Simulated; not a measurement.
# Mn2O4, r2SCAN +U: a self-consistent calculation at fixed positions

Program: an electronic-structure code (development build), plane waves with its own PAW datasets. The cell is a known structure type with other elements put in, at an estimated volume. It was generated, and needn't be a real material.

## Input

Lengths are in Å, energies in eV and positions fractional. Keys for the starting density, mixing and convergence are left out.

```yaml
crystal:
  lattice:
    - [4.52843706, 0.0, 0.0]
    - [0.0, 4.52843706, 0.0]
    - [0.0, 0.0, 2.97677569]
  atoms:
    - { symbol: Mn, position: [0.0, 0.0, 0.0], spin: 3.0 }
    - { symbol: Mn, position: [0.5, 0.5, 0.5], spin: 3.0 }
    - { symbol: O, position: [0.304, 0.304, 0.0] }
    - { symbol: O, position: [0.696, 0.696, 0.0] }
    - { symbol: O, position: [0.804, 0.196, 0.5] }
    - { symbol: O, position: [0.196, 0.804, 0.5] }
kpoints:
  mp_grid: { grid: [4, 4, 6], shift: [0.5, 0.5, 0.0] }
magnetization:
  spin_polarized: true
scf:
  occupations: { method: fermi_dirac, width: 0.0368 }
hamiltonian:
  pseudopotentials: { kind: paw }
  xc: r2scan
  hubbard:
    projectors: all-electron-ortho-atomic
    sites: [{ species: Mn, l: d, u_eff: 3.13 }]
basis:
  ecutwfc: 500
```

## Result

- Free energy: -10079.5867 eV per cell, -1679.9311 eV per atom (its zero depends on the PAW datasets)
- Energy extrapolated to zero smearing: -10079.5852 eV per cell
- Valence electrons: 54
- k-points at the start of the run: 12
- Spin: collinear
- Total spin moment of the cell: about 6.1 μB

Electrons near each atom are the smooth valence density's integral over a sphere (radii in Å: Mn 1.40, O 0.95). The spheres may overlap, only waves up to 11 Å⁻¹ are summed, and the values aren't ionic charges. The spin moments are the program's own, from other spheres that don't overlap.

| Atom | Electrons | Spin moment, μB |
|---|---|---|
| Mn 1 | 15.19 | 2.98 |
| Mn 2 | 15.19 | 2.98 |
| O 3 | 5.70 | -0.16 |
| O 4 | 5.70 | -0.16 |
| O 5 | 5.70 | -0.16 |
| O 6 | 5.70 | -0.16 |

Long-wave Fourier components of the smooth valence density, as its integral over the cell times exp(-iG·r), in electrons:

| h k l | d, Å | Re | Im |
|---|---|---|---|
| 1 1 0 | 3.202 | 22.9 | 0.00 |
| 1 -1 0 | 3.202 | 22.9 | 0.00 |
| 0 1 1 | 2.487 | 12.7 | 0.00 |
| 0 1 -1 | 2.487 | 12.7 | 0.00 |
| 1 0 1 | 2.487 | 12.7 | 0.00 |
| 1 0 -1 | 2.487 | 12.7 | 0.00 |
| 0 2 0 | 2.264 | 5.81 | 0.00 |
| 2 0 0 | 2.264 | 5.81 | 0.00 |
| 1 1 1 | 2.180 | -12.0 | 0.00 |
| 1 1 -1 | 2.180 | -12.0 | 0.00 |
| 1 -1 1 | 2.180 | 12.0 | 0.00 |
| 1 -1 -1 | 2.180 | 12.0 | 0.00 |
| 1 2 0 | 2.025 | 7.31 | 0.00 |
| 1 -2 0 | 2.025 | -7.31 | 0.00 |

This state isn't known to be the ground state.
